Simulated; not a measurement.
# Cu, r2SCAN: a self-consistent calculation at fixed positions

Program: an electronic-structure code (development build), plane waves with its own PAW datasets. The system is an isolated atom, molecule or cluster in a periodic box.

## Input

Lengths are in Å, energies in eV and positions fractional. Keys for the starting density, mixing and convergence are left out.

```yaml
crystal:
  lattice:
    - [7.901845, 0.0, 0.0]
    - [0.0, 7.901845, 0.0]
    - [0.0, 0.0, 7.901845]
  atoms:
    - { symbol: Cu, position: [0.5, 0.5, 0.5], spin: 1.0 }
kpoints:
  mp_grid: { grid: [1, 1, 1], shift: [0.0, 0.0, 0.0] }
magnetization:
  spin_polarized: true
scf:
  occupations: { method: gaussian, width: 0.0265 }
hamiltonian:
  pseudopotentials: { kind: paw }
  xc: r2scan
basis:
  ecutwfc: 500
```

## Result

- Free energy: -6627.3682 eV per cell, -6627.3682 eV per atom (its zero depends on the PAW datasets)
- Energy extrapolated to zero smearing: -6627.3682 eV per cell
- Valence electrons: 19
- k-points at the start of the run: 1
- Spin: collinear
- Total spin moment of the cell: about 1.0 μB

Electrons near each atom are the smooth valence density's integral over a sphere (radii in Å: Cu 1.40). The spheres may overlap, only waves up to 11 Å⁻¹ are summed, and the values aren't ionic charges. The spin moments are the program's own, from other spheres that don't overlap.

| Atom | Electrons | Spin moment, μB |
|---|---|---|
| Cu 1 | 17.92 | 0.99 |

Long-wave Fourier components of the smooth valence density, as its integral over the cell times exp(-iG·r), in electrons:

| h k l | d, Å | Re | Im |
|---|---|---|---|
| 0 0 1 | 7.902 | -18.1 | 0.00 |
| 0 1 0 | 7.902 | -18.1 | 0.00 |
| 1 0 0 | 7.902 | -18.1 | 0.00 |
| 0 1 1 | 5.587 | 17.4 | 0.00 |
| 0 1 -1 | 5.587 | 17.4 | 0.00 |
| 1 0 1 | 5.587 | 17.4 | 0.00 |
| 1 0 -1 | 5.587 | 17.4 | 0.00 |
| 1 1 0 | 5.587 | 17.4 | 0.00 |
| 1 -1 0 | 5.587 | 17.4 | 0.00 |
| 1 1 1 | 4.562 | -16.7 | 0.00 |
| 1 1 -1 | 4.562 | -16.7 | 0.00 |
| 1 -1 1 | 4.562 | -16.7 | 0.00 |
| 1 -1 -1 | 4.562 | -16.7 | 0.00 |
| 0 0 2 | 3.951 | 16.1 | 0.00 |

This state isn't known to be the ground state.
